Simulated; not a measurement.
# Hg4Ca2, PBE0: a self-consistent calculation at fixed positions

Program: an electronic-structure code (development build), plane waves with its own PAW datasets. The cell is a known structure type with other elements put in, at an estimated volume. It was generated, and needn't be a real material.

## Input

Lengths are in Å, energies in eV and positions fractional. Keys for the starting density, mixing and convergence are left out.

```yaml
crystal:
  lattice:
    - [6.272936, 0.0, 0.0]
    - [0.0, 6.546377, 0.0]
    - [0.0, 0.0, 4.13686]
  atoms:
    - { symbol: Hg, position: [0.275, 0.325, 0.0] }
    - { symbol: Hg, position: [0.725, 0.675, 0.0] }
    - { symbol: Hg, position: [0.775, 0.175, 0.5] }
    - { symbol: Hg, position: [0.225, 0.825, 0.5] }
    - { symbol: Ca, position: [0.0, 0.0, 0.0] }
    - { symbol: Ca, position: [0.5, 0.5, 0.5] }
kpoints:
  mp_grid: { grid: [2, 2, 3], shift: [0, 0, 0] }
magnetization:
  spin_polarized: false
scf:
  occupations: { method: gaussian, width: 0.087 }
hamiltonian:
  pseudopotentials: { kind: paw }
  xc: pbe0
basis:
  ecutwfc: 420
```

## Result

The hybrid ran on the mesh above. Its free energy and density were then corrected to a 3×3×4 mesh, by adding the change that a PBE run showed between the two meshes.

- Free energy: -58888.8155 eV per cell, -9814.8026 eV per atom (its zero depends on the PAW datasets)
- Valence electrons: 100
- k-points at the start of the run: 8
- Spin: not polarised

Electrons near each atom are the smooth valence density's integral over a sphere (radii in Å: Hg 1.40, Ca 1.40). The spheres may overlap, only waves up to 11 Å⁻¹ are summed, and the values aren't ionic charges.

| Atom | Electrons |
|---|---|
| Hg 1 | 18.66 |
| Hg 2 | 18.66 |
| Hg 3 | 18.66 |
| Hg 4 | 18.66 |
| Ca 5 | 8.72 |
| Ca 6 | 8.72 |

Long-wave Fourier components of the smooth valence density, as its integral over the cell times exp(-iG·r), in electrons:

| h k l | d, Å | Re | Im |
|---|---|---|---|
| 1 1 0 | 4.529 | 19.2 | 0.00 |
| 1 -1 0 | 4.529 | 19.2 | 0.00 |
| 0 1 1 | 3.497 | -13.0 | 0.00 |
| 0 1 -1 | 3.497 | -13.0 | 0.00 |
| 1 0 1 | 3.454 | 3.58 | 0.00 |
| 1 0 -1 | 3.454 | 3.58 | 0.00 |
| 0 2 0 | 3.273 | -19.4 | 0.00 |
| 2 0 0 | 3.136 | -37.6 | 0.00 |
| 1 1 1 | 3.054 | -44.6 | 0.00 |
| 1 1 -1 | 3.054 | -44.6 | 0.00 |
| 1 -1 1 | 3.054 | 44.6 | 0.00 |
| 1 -1 -1 | 3.054 | 44.6 | 0.00 |
| 1 2 0 | 2.902 | 38.6 | 0.00 |
| 1 -2 0 | 2.902 | -38.6 | 0.00 |

This state isn't known to be the ground state.
